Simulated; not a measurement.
# N8Be4Si4, r2SCAN: a self-consistent calculation at fixed positions

Program: an electronic-structure code (development build), plane waves with its own PAW datasets. The cell is strained, with displaced atoms. It was generated, and needn't be a real material.

## Input

Lengths are in Å, energies in eV and positions fractional. Keys for the starting density, mixing and convergence are left out.

```yaml
crystal:
  lattice:
    - [5.013824, 0.008791, 0.055078]
    - [0.010151, 5.851574, -0.067349]
    - [0.051725, -0.054774, 4.700243]
  atoms:
    - { symbol: "N", position: [0.056551, 0.109392, 0.419194] }
    - { symbol: "N", position: [0.907306, 0.903379, 0.878223] }
    - { symbol: "N", position: [0.438676, 0.60842, 0.940507] }
    - { symbol: "N", position: [0.614119, 0.382323, 0.374169] }
    - { symbol: Be, position: [0.106696, 0.649558, 0.004232] }
    - { symbol: Be, position: [0.939218, 0.345584, 0.494369] }
    - { symbol: Be, position: [0.410248, 0.148636, 0.560349] }
    - { symbol: Be, position: [0.669951, 0.847764, 0.035854] }
    - { symbol: "N", position: [0.068587, 0.636265, 0.369007] }
    - { symbol: "N", position: [0.921233, 0.377003, 0.861087] }
    - { symbol: "N", position: [0.404345, 0.134755, 0.875835] }
    - { symbol: "N", position: [0.580719, 0.861476, 0.435344] }
    - { symbol: Si, position: [0.073798, 0.153097, 0.997382] }
    - { symbol: Si, position: [0.932966, 0.871708, 0.460107] }
    - { symbol: Si, position: [0.410881, 0.626783, 0.494322] }
    - { symbol: Si, position: [0.56785, 0.388152, 0.047103] }
kpoints:
  mp_grid: { grid: [4, 3, 4], shift: [0.5, 0.5, 0.0] }
magnetization:
  spin_polarized: false
scf:
  occupations: { method: cold, width: 0.011 }
  lower_state_search: "off"
hamiltonian:
  pseudopotentials: { kind: paw }
  xc: r2scan
basis:
  ecutwfc: 500
```

## Result

- Free energy: -6021.8625 eV per cell, -376.3664 eV per atom (its zero depends on the PAW datasets)
- Energy extrapolated to zero smearing: -6021.8625 eV per cell
- Valence electrons: 64
- k-points at the start of the run: 24
- Spin: not polarised

Electrons near each atom are the smooth valence density's integral over a sphere (radii in Å: N 1.02, Be 1.31, Si 1.40). The spheres may overlap, only waves up to 11 Å⁻¹ are summed, and the values aren't ionic charges.

| Atom | Electrons |
|---|---|
| N 1 | 5.43 |
| N 2 | 5.32 |
| N 3 | 5.33 |
| N 4 | 5.39 |
| Be 5 | 3.08 |
| Be 6 | 3.79 |
| Be 7 | 3.31 |
| Be 8 | 3.50 |
| N 9 | 5.37 |
| N 10 | 5.24 |
| N 11 | 5.29 |
| N 12 | 5.29 |
| Si 13 | 5.42 |
| Si 14 | 6.40 |
| Si 15 | 4.97 |
| Si 16 | 6.34 |

Long-wave Fourier components of the smooth valence density, as the integral over the cell of the density times exp(-iG·r), in electrons:

| h k l | d, Å | Re | Im |
|---|---|---|---|
| 0 1 0 | 5.850 | -0.37 | -0.28 |
| 1 0 0 | 5.013 | 1.36 | 1.91 |
| 0 0 1 | 4.698 | -0.56 | -0.10 |
| 1 1 0 | 3.814 | 3.52 | -0.95 |
| 1 -1 0 | 3.799 | 4.22 | 0.52 |
| 0 1 -1 | 3.706 | -4.57 | -5.12 |
| 0 1 1 | 3.623 | 0.57 | 0.13 |
| 1 0 1 | 3.466 | -1.05 | -0.88 |
| 1 0 -1 | 3.391 | -1.86 | -1.54 |
| 1 -1 1 | 3.001 | 0.62 | 0.36 |
| 1 1 1 | 2.963 | 1.36 | -1.99 |
| 1 1 -1 | 2.959 | -0.33 | 3.99 |
| 0 2 0 | 2.925 | 0.68 | -0.02 |
| 1 -1 -1 | 2.909 | 2.63 | -0.73 |

This state isn't known to be the ground state.
